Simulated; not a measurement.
# CuS2Na, PBE0: a self-consistent calculation at fixed positions

Program: an electronic-structure code (development build), plane waves with its own PAW datasets. The cell is a known structure type with other elements put in, at an estimated volume. It was generated, and needn't be a real material.

## Input

Lengths are in Å, energies in eV and positions fractional. Keys for the starting density, mixing and convergence are left out.

```yaml
crystal:
  lattice:
    - [1.683556, 2.916004, 0.0]
    - [-1.683556, 2.916004, 0.0]
    - [0.0, -1.943999, 7.050881]
  atoms:
    - { symbol: Cu, position: [0.0, 0.0, 0.0], spin: 1.0 }
    - { symbol: S, position: [0.61, 0.61, 0.83] }
    - { symbol: Na, position: [0.83, 0.83, 0.49] }
    - { symbol: S, position: [0.4, 0.4, 0.2] }
kpoints:
  mp_grid: { grid: [4, 4, 2], shift: [0, 0, 0] }
magnetization:
  spin_polarized: true
scf:
  occupations: { method: fermi_dirac, width: 0.0348 }
hamiltonian:
  pseudopotentials: { kind: paw }
  xc: pbe0
basis:
  ecutwfc: 420
```

## Result

- Free energy: -9917.3610 eV per cell, -2479.3403 eV per atom (its zero depends on the PAW datasets)
- Energy extrapolated to zero smearing: -9917.3610 eV per cell
- Valence electrons: 40
- k-points at the start of the run: 14
- Spin: collinear
- Total spin moment of the cell: about 0.6 μB

Electrons near each atom are the smooth valence density's integral over a sphere (radii in Å: Cu 1.40, S 1.32, Na 1.40). The spheres may overlap, only waves up to 11 Å⁻¹ are summed, and the values aren't ionic charges. The spin moments are the program's own, from other spheres that don't overlap.

| Atom | Electrons | Spin moment, μB |
|---|---|---|
| Cu 1 | 18.96 | 0.26 |
| S 2 | 5.34 | 0.13 |
| Na 3 | 8.27 | 0.01 |
| S 4 | 5.29 | 0.13 |

Long-wave Fourier components of the smooth valence density, as its integral over the cell times exp(-iG·r), in electrons:

| h k l | d, Å | Re | Im |
|---|---|---|---|
| 0 0 1 | 7.051 | 13.8 | -0.93 |
| 0 0 2 | 3.525 | 17.9 | 1.76 |
| 1 0 0 | 2.889 | 13.5 | 5.90 |
| 0 1 0 | 2.889 | 13.5 | 5.90 |
| 1 1 -1 | 2.889 | 13.6 | -5.90 |
| 1 0 -1 | 2.811 | 11.8 | -5.42 |
| 0 1 -1 | 2.811 | 11.8 | -5.42 |
| 1 1 0 | 2.811 | 11.8 | 5.41 |
| 1 0 1 | 2.554 | 7.56 | -5.21 |
| 1 1 -2 | 2.554 | 7.58 | 5.21 |
| 0 1 1 | 2.554 | 7.56 | -5.21 |
| 1 0 -2 | 2.401 | 19.5 | 5.35 |
| 1 1 1 | 2.401 | 19.4 | -5.34 |
| 0 1 -2 | 2.401 | 19.5 | 5.35 |

This state isn't known to be the ground state.
